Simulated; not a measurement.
# Pd3Tl3Ce3, PBE: a self-consistent calculation at fixed positions

Program: an electronic-structure code (development build), plane waves with its own PAW datasets. The cell is strained, with displaced atoms. It was generated, and needn't be a real material.

## Input

Lengths are in Å, energies in eV and positions fractional. Keys for the starting density, mixing and convergence are left out.

```yaml
crystal:
  lattice:
    - [8.000157, 0.007031, 0.00033]
    - [-3.99399, 6.936022, -0.000741]
    - [0.000167, -0.000336, 4.035382]
  atoms:
    - { symbol: Pd, position: [0.966605, 0.984731, 0.464357], spin: 1.0 }
    - { symbol: Tl, position: [0.263058, 0.002543, 0.019803], spin: 0.0 }
    - { symbol: Tl, position: [0.781159, 0.772055, 0.962867], spin: 0.0 }
    - { symbol: Tl, position: [0.986825, 0.224889, 0.035958], spin: 0.0 }
    - { symbol: Pd, position: [0.308491, 0.652724, 0.006495], spin: -1.0 }
    - { symbol: Pd, position: [0.640142, 0.309885, 0.970651], spin: 1.0 }
    - { symbol: Ce, position: [0.592704, 0.984092, 0.492358], spin: -1.0 }
    - { symbol: Ce, position: [0.422501, 0.416469, 0.502713], spin: 1.0 }
    - { symbol: Ce, position: [0.014166, 0.601687, 0.540245], spin: -1.0 }
kpoints:
  mp_grid: { grid: [3, 3, 5], shift: [0.5, 0.5, 0.0] }
magnetization:
  spin_polarized: true
scf:
  occupations: { method: fermi_dirac, width: 0.0311 }
hamiltonian:
  pseudopotentials: { kind: paw }
  xc: pbe
basis:
  ecutwfc: 420
```

## Result

- Free energy: -74981.6520 eV per cell, -8331.2947 eV per atom (its zero depends on the PAW datasets)
- Energy extrapolated to zero smearing: -74981.6224 eV per cell
- Valence electrons: 129
- k-points at the start of the run: 23
- Spin: collinear
- Total spin moment of the cell: about 0.8 μB

Electrons near each atom are the smooth valence density's integral over a sphere (radii in Å: Pd 1.40, Tl 1.40, Ce 1.40). The spheres may overlap, only waves up to 11 Å⁻¹ are summed, and the values aren't ionic charges. The spin moments are the program's own, from other spheres that don't overlap.

| Atom | Electrons | Spin moment, μB |
|---|---|---|
| Pd 1 | 17.51 | -0.01 |
| Tl 2 | 11.39 | 0.00 |
| Tl 3 | 11.50 | 0.00 |
| Tl 4 | 11.43 | 0.00 |
| Pd 5 | 17.26 | 0.00 |
| Pd 6 | 17.24 | -0.01 |
| Ce 7 | 9.30 | 0.69 |
| Ce 8 | 9.26 | 0.81 |
| Ce 9 | 9.29 | -0.76 |

Long-wave Fourier components of the smooth valence density, as its integral over the cell times exp(-iG·r), in electrons:

| h k l | d, Å | Re | Im |
|---|---|---|---|
| 0 1 0 | 6.939 | 9.05 | 1.51 |
| 1 0 0 | 6.936 | 5.26 | 1.46 |
| 1 -1 0 | 6.926 | 4.51 | 1.15 |
| 0 0 1 | 4.035 | 20.5 | -0.65 |
| 1 1 0 | 4.008 | 25.7 | 10.6 |
| 1 -2 0 | 4.002 | 25.5 | -3.01 |
| 2 -1 0 | 4.000 | 23.9 | 16.8 |
| 0 1 -1 | 3.489 | -9.41 | 2.42 |
| 0 1 1 | 3.488 | -12.4 | -9.58 |
| 1 0 -1 | 3.488 | -8.20 | -0.57 |
| 1 0 1 | 3.488 | -16.4 | -8.45 |
| 1 -1 1 | 3.487 | -10.1 | -5.82 |
| 1 -1 -1 | 3.486 | -19.4 | -0.08 |
| 0 2 0 | 3.470 | 1.50 | -0.79 |

This state isn't known to be the ground state. An open f shell has many self-consistent states, and a run often ends in a higher one.
